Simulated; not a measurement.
# Sn2S2Fe2, a composed functional: a self-consistent calculation at fixed positions

Program: an electronic-structure code (development build), plane waves with its own PAW datasets. The cell is a known structure type with other elements put in, at an estimated volume. It was generated, and needn't be a real material.

## Input

Lengths are in Å, energies in eV and positions fractional. Keys for the starting density, mixing and convergence are left out.

```yaml
crystal:
  lattice:
    - [3.68052023, 0.0, 0.0]
    - [0.0, 3.68052023, 0.0]
    - [0.0, 0.0, 8.36670278]
  atoms:
    - { symbol: Sn, position: [0.0, 0.0, 0.0], spin: 0.0 }
    - { symbol: Sn, position: [0.5, 0.5, 0.0], spin: 0.0 }
    - { symbol: S, position: [0.0, 0.5, 0.622], spin: 0.0 }
    - { symbol: S, position: [0.5, 0.0, 0.378], spin: 0.0 }
    - { symbol: Fe, position: [0.0, 0.5, 0.271], spin: 4.0 }
    - { symbol: Fe, position: [0.5, 0.0, 0.729], spin: 4.0 }
kpoints:
  mp_grid: { grid: [5, 5, 2], shift: [0, 0, 0] }
magnetization:
  spin_polarized: true
scf:
  occupations: { method: gaussian, width: 0.1515 }
hamiltonian:
  pseudopotentials: { kind: paw }
  xc: { exchange: pbe, correlation: pbe, exx: { coeff: 0.172 } }
basis:
  ecutwfc: 420
```

## Result

- Free energy: -22813.8701 eV per cell, -3802.3117 eV per atom (its zero depends on the PAW datasets)
- Energy extrapolated to zero smearing: -22813.8695 eV per cell
- Valence electrons: 72
- k-points at the start of the run: 12
- Spin: collinear
- Total spin moment of the cell: about 7.8 μB

Electrons near each atom are the smooth valence density's integral over a sphere (radii in Å: Sn 1.40, S 1.32, Fe 1.40). The spheres may overlap, only waves up to 11 Å⁻¹ are summed, and the values aren't ionic charges. The spin moments are the program's own, from other spheres that don't overlap.

| Atom | Electrons | Spin moment, μB |
|---|---|---|
| Sn 1 | 12.69 | 0.04 |
| Sn 2 | 12.69 | 0.04 |
| S 3 | 5.15 | 0.26 |
| S 4 | 5.15 | 0.26 |
| Fe 5 | 14.92 | 3.57 |
| Fe 6 | 14.92 | 3.57 |

Long-wave Fourier components of the smooth valence density, as its integral over the cell times exp(-iG·r), in electrons:

| h k l | d, Å | Re | Im |
|---|---|---|---|
| 0 0 1 | 8.367 | 13.8 | 0.00 |
| 0 0 2 | 4.183 | -4.44 | 0.00 |
| 0 1 1 | 3.369 | 0.00 | 19.4 |
| 0 1 -1 | 3.369 | 0.00 | -19.4 |
| 1 0 1 | 3.369 | 0.00 | -19.4 |
| 1 0 -1 | 3.369 | 0.00 | 19.4 |
| 0 0 3 | 2.789 | 26.5 | 0.00 |
| 0 1 2 | 2.763 | 0.00 | -1.01 |
| 0 1 -2 | 2.763 | 0.00 | 1.01 |
| 1 0 2 | 2.763 | 0.00 | 1.01 |
| 1 0 -2 | 2.763 | 0.00 | -1.01 |
| 1 1 0 | 2.603 | -10.4 | 0.00 |
| 1 -1 0 | 2.603 | -10.4 | 0.00 |
| 1 1 1 | 2.485 | 18.6 | 0.05 |

This state isn't known to be the ground state.
